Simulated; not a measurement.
# F10Ag2B2, a composed functional: a self-consistent calculation at fixed positions

Program: an electronic-structure code (development build), plane waves with its own PAW datasets. The cell is strained, with displaced atoms. It was generated, and needn't be a real material.

## Input

Lengths are in Å, energies in eV and positions fractional. Keys for the starting density, mixing and convergence are left out.

```yaml
crystal:
  lattice:
    - [6.611588, 0.065567, 0.047982]
    - [0.065567, 6.457582, 0.01917]
    - [0.028731, 0.011479, 3.917212]
  atoms:
    - { symbol: F, position: [0.345942, 0.575946, 0.157275] }
    - { symbol: F, position: [0.877406, 0.294958, 0.230672] }
    - { symbol: F, position: [0.190462, 0.886461, 0.156639] }
    - { symbol: F, position: [0.578699, 0.182938, 0.241144] }
    - { symbol: F, position: [0.691564, 0.442552, 0.769714] }
    - { symbol: F, position: [0.075685, 0.680543, 0.784573] }
    - { symbol: F, position: [0.80221, 0.099056, 0.782881] }
    - { symbol: F, position: [0.417936, 0.805025, 0.78242] }
    - { symbol: F, position: [0.223553, 0.26396, 0.712664] }
    - { symbol: F, position: [0.747663, 0.71496, 0.327665] }
    - { symbol: Ag, position: [0.263926, 0.246052, 0.117485] }
    - { symbol: Ag, position: [0.747798, 0.714132, 0.822526] }
    - { symbol: B, position: [0.268924, 0.723477, 0.990581] }
    - { symbol: B, position: [0.760077, 0.222358, 0.054522] }
kpoints:
  mp_grid: { grid: [3, 3, 5], shift: [0.5, 0.0, 0.5] }
magnetization:
  spin_polarized: false
scf:
  occupations: { method: cold, width: 0.1008 }
  lower_state_search: "off"
hamiltonian:
  pseudopotentials: { kind: paw }
  xc: { exchange: { pbe: 0.14, b88: 0.86 }, correlation: pbe }
basis:
  ecutwfc: 420
```

## Result

- Free energy: -23616.2420 eV per cell, -1686.8744 eV per atom (its zero depends on the PAW datasets)
- Energy extrapolated to zero smearing: -23616.2375 eV per cell
- Valence electrons: 114
- k-points at the start of the run: 23
- Spin: not polarised

Electrons near each atom are the smooth valence density's integral over a sphere (radii in Å: F 0.96, Ag 1.40, B 1.15). The spheres may overlap, only waves up to 11 Å⁻¹ are summed, and the values aren't ionic charges.

| Atom | Electrons |
|---|---|
| F 1 | 6.96 |
| F 2 | 7.02 |
| F 3 | 6.90 |
| F 4 | 6.84 |
| F 5 | 6.80 |
| F 6 | 6.79 |
| F 7 | 6.85 |
| F 8 | 6.88 |
| F 9 | 6.99 |
| F 10 | 6.74 |
| Ag 11 | 18.97 |
| Ag 12 | 18.60 |
| B 13 | 6.86 |
| B 14 | 6.86 |

Long-wave Fourier components of the smooth valence density, as its integral over the cell times exp(-iG·r), in electrons:

| h k l | d, Å | Re | Im |
|---|---|---|---|
| 1 0 0 | 6.610 | -3.40 | 2.40 |
| 0 1 0 | 6.457 | -6.81 | 0.58 |
| 1 1 0 | 4.666 | -14.2 | -4.63 |
| 1 -1 0 | 4.573 | 15.9 | -4.34 |
| 0 0 1 | 3.917 | 28.2 | 5.13 |
| 1 0 1 | 3.391 | -18.5 | -6.38 |
| 0 1 1 | 3.357 | -21.9 | -5.35 |
| 1 0 -1 | 3.349 | 15.5 | -13.1 |
| 0 1 -1 | 3.340 | 20.6 | 2.23 |
| 2 0 0 | 3.305 | -45.4 | 2.55 |
| 0 2 0 | 3.228 | -44.4 | -11.1 |
| 1 1 1 | 3.021 | 2.58 | -5.27 |
| 1 -1 1 | 2.984 | 4.13 | 2.68 |
| 1 1 -1 | 2.979 | -5.62 | 5.39 |

This state isn't known to be the ground state.
